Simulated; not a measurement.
# VRh3, a composed functional: a self-consistent calculation at fixed positions

Program: an electronic-structure code (development build), plane waves with its own PAW datasets. The cell is disordered. It was generated, and needn't be a real material.

## Input

Lengths are in Å, energies in eV and positions fractional. Keys for the starting density, mixing and convergence are left out.

```yaml
crystal:
  lattice:
    - [3.921116, 0.192564, -0.074052]
    - [0.333092, 3.813114, 0.496157]
    - [-0.303463, -0.37793, 3.963589]
  atoms:
    - { symbol: V, position: [0.955908, 0.12315, 0.083079] }
    - { symbol: Rh, position: [0.450982, 0.594642, 0.129249] }
    - { symbol: Rh, position: [0.320414, 0.244268, 0.615431] }
    - { symbol: Rh, position: [0.803428, 0.675352, 0.661489] }
kpoints:
  mp_grid: { grid: [5, 5, 5], shift: [0.0, 0.5, 0.0] }
magnetization:
  spin_polarized: false
scf:
  occupations: { method: cold, width: 0.0493 }
  lower_state_search: "off"
hamiltonian:
  pseudopotentials: { kind: paw }
  xc: { exchange: { pbe: 0.64, slater: 0.36 }, correlation: pbe }
basis:
  ecutwfc: 420
```

## Result

- Free energy: -21904.2961 eV per cell, -5476.0740 eV per atom (its zero depends on the PAW datasets)
- Energy extrapolated to zero smearing: -21904.2961 eV per cell
- Valence electrons: 64
- k-points at the start of the run: 63
- Spin: not polarised

Electrons near each atom are the smooth valence density's integral over a sphere (radii in Å: V 1.40, Rh 1.40). The spheres may overlap, only waves up to 11 Å⁻¹ are summed, and the values aren't ionic charges.

| Atom | Electrons |
|---|---|
| V 1 | 12.27 |
| Rh 2 | 16.52 |
| Rh 3 | 16.49 |
| Rh 4 | 16.49 |

Long-wave Fourier components of the smooth valence density, as the integral over the cell of the density times exp(-iG·r), in electrons:

| h k l | d, Å | Re | Im |
|---|---|---|---|
| 0 0 1 | 3.970 | 0.94 | 5.27 |
| 1 0 0 | 3.871 | -4.02 | -0.70 |
| 0 1 0 | 3.822 | -8.82 | -1.04 |
| 1 0 -1 | 2.928 | 4.76 | -1.69 |
| 1 1 0 | 2.926 | -2.80 | -4.12 |
| 0 1 1 | 2.812 | 1.65 | 1.56 |
| 0 1 -1 | 2.699 | 0.89 | 2.15 |
| 1 0 1 | 2.638 | -1.59 | 4.48 |
| 1 -1 0 | 2.552 | 23.7 | 2.67 |
| 1 1 -1 | 2.410 | 25.8 | 14.9 |
| 1 1 1 | 2.304 | 15.7 | -26.3 |
| 1 -1 -1 | 2.247 | -16.3 | 10.6 |
| 1 -1 1 | 2.059 | 11.1 | 16.7 |
| 0 0 2 | 1.985 | 0.33 | -23.7 |

This state isn't known to be the ground state.
